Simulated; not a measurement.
# V2LaZn2, PBE: a self-consistent calculation at fixed positions

Program: an electronic-structure code (development build), plane waves with its own PAW datasets. The cell is a known structure type with other elements put in, then strained and with its atoms displaced. It was generated, and needn't be a real material.

## Input

Lengths are in Å, energies in eV and positions fractional. Keys for the starting density, mixing and convergence are left out.

```yaml
crystal:
  lattice:
    - [0.035445, 4.210449, -0.049962]
    - [4.22997, 0.035445, -0.008521]
    - [2.143641, 2.187058, -5.493509]
  atoms:
    - { symbol: V, position: [0.775898, 0.292546, 0.476598] }
    - { symbol: V, position: [0.27548, 0.723983, 0.495403] }
    - { symbol: La, position: [0.956989, 0.966993, 0.030187] }
    - { symbol: Zn, position: [0.331903, 0.354988, 0.278294] }
    - { symbol: Zn, position: [0.65021, 0.628621, 0.722081] }
kpoints:
  mp_grid: { grid: [5, 5, 4], shift: [0.0, 0.5, 0.5] }
magnetization:
  spin_polarized: false
scf:
  occupations: { method: fermi_dirac }
  lower_state_search: "off"
hamiltonian:
  pseudopotentials: { kind: paw }
  xc: pbe
basis:
  ecutwfc: 420
```

## Result

- Free energy: -18710.8260 eV per cell, -3742.1652 eV per atom (its zero depends on the PAW datasets)
- Energy extrapolated to zero smearing: -18710.7192 eV per cell
- Valence electrons: 61
- k-points at the start of the run: 50
- Spin: not polarised

Electrons near each atom are the smooth valence density's integral over a sphere (radii in Å: V 1.40, La 1.40, Zn 1.40). The spheres may overlap, only waves up to 11 Å⁻¹ are summed, and the values aren't ionic charges.

| Atom | Electrons |
|---|---|
| V 1 | 12.33 |
| V 2 | 12.23 |
| La 3 | 8.19 |
| Zn 4 | 11.81 |
| Zn 5 | 11.59 |

Long-wave Fourier components of the smooth valence density, as its integral over the cell times exp(-iG·r), in electrons:

| h k l | d, Å | Re | Im |
|---|---|---|---|
| 0 0 1 | 5.463 | -18.3 | -3.46 |
| 1 0 1 | 3.959 | -7.08 | -0.41 |
| 0 1 1 | 3.949 | -3.11 | -0.40 |
| 0 1 0 | 3.939 | -11.1 | 0.77 |
| 1 0 0 | 3.897 | -4.68 | 0.95 |
| 1 1 1 | 3.009 | 4.19 | 5.01 |
| 1 -1 0 | 2.959 | 4.48 | 2.09 |
| 1 0 2 | 2.787 | 14.5 | 0.30 |
| 0 1 2 | 2.765 | 15.8 | -0.09 |
| 0 1 -1 | 2.755 | 21.1 | 1.45 |
| 0 0 2 | 2.732 | 3.14 | 1.53 |
| 1 0 -1 | 2.723 | 16.8 | 2.55 |
| 1 1 2 | 2.658 | 17.1 | -0.36 |
| 1 -1 1 | 2.617 | 16.8 | -0.68 |

This state isn't known to be the ground state.
